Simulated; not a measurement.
# Fe2CrGe, PBE with spin-orbit coupling: a self-consistent calculation at fixed positions

Program: an electronic-structure code (development build), plane waves with its own PAW datasets. The cell is a known structure type with other elements put in, at an estimated volume, with no exact symmetry. It was generated, and needn't be a real material.

## Input

Lengths are in Å, energies in eV and positions fractional. Keys for the starting density, mixing and convergence are left out.

```yaml
crystal:
  lattice:
    - [3.85340422, 0.03468925, 0.08415342]
    - [0.03471878, 3.58280971, -0.12308115]
    - [0.09518279, 0.1826337, 3.63614139]
  atoms:
    - { symbol: Fe, position: [0.996928753, 0.998691952, 0.989335491], spin: 3.4, spin_axis: [-0.09812, 0.27179, -0.95734] }
    - { symbol: Fe, position: [0.993273091, 0.487127163, 0.492374285], spin: 3.4, spin_axis: [0.84911, -0.27811, 0.44908] }
    - { symbol: Cr, position: [0.485788629, 0.988606214, 0.494008373], spin: 2.55, spin_axis: [0.28375, -0.46979, 0.83593] }
    - { symbol: Ge, position: [0.52219854, 0.531366713, 0.995919197] }
kpoints:
  mp_grid: { grid: [5, 5, 5], shift: [0.0, 0.5, 0.0] }
magnetization:
  noncollinear: true
  spin_orbit: true
scf:
  occupations: { method: fermi_dirac }
hamiltonian:
  pseudopotentials: { kind: paw_fr }
  xc: pbe
basis:
  ecutwfc: 420
```

## Result

The moments were held by a constraint that the input above leaves out: spin_locking {"lock_directions": true}.

- Free energy: -16633.9201 eV per cell, -4158.4800 eV per atom (its zero depends on the PAW datasets)
- Energy extrapolated to zero smearing: -16633.8462 eV per cell
- Valence electrons: 60
- k-points at the start of the run: 125
- Spin: spinor wavefunctions
- Total spin moment of the cell: about (1.9, -0.7, 0.1) μB

Electrons near each atom are the smooth valence density's integral over a sphere (radii in Å: Fe 1.40, Cr 1.40, Ge 1.40). The spheres may overlap, only waves up to 11 Å⁻¹ are summed, and the values aren't ionic charges. The spin moments are the program's own, under a smooth weight round each atom that overlaps its neighbours', so an atom can show some of a neighbour's spin and they needn't add up to the total.

| Atom | Electrons | Spin moment (x, y, z), μB |
|---|---|---|
| Fe 1 | 15.89 | -0.19, 0.55, -1.95 |
| Fe 2 | 15.90 | 1.55, -0.51, 0.81 |
| Cr 3 | 13.68 | 0.40, -0.66, 1.16 |
| Ge 4 | 13.39 | 0.01, 0.00, 0.00 |

Long-wave Fourier components of the smooth valence density, as the integral over the cell of the density times exp(-iG·r), in electrons:

| h k l | d, Å | Re | Im |
|---|---|---|---|
| 1 0 0 | 3.849 | 4.18 | 1.36 |
| 0 0 1 | 3.637 | 0.08 | 0.12 |
| 0 1 0 | 3.584 | 0.09 | 1.94 |
| 1 0 1 | 2.710 | -0.41 | 2.10 |
| 1 1 0 | 2.646 | 0.10 | -5.38 |
| 1 -1 0 | 2.601 | 0.43 | 0.90 |
| 1 0 -1 | 2.583 | -0.35 | 1.45 |
| 0 1 1 | 2.573 | 3.58 | 2.70 |
| 0 1 -1 | 2.534 | 3.69 | 1.38 |
| 1 1 1 | 2.186 | 32.5 | 1.45 |
| 1 -1 1 | 2.138 | 32.4 | 1.80 |
| 1 1 -1 | 2.096 | 31.3 | -1.51 |
| 1 -1 -1 | 2.095 | 31.8 | -1.14 |
| 2 0 0 | 1.925 | 29.0 | 0.16 |
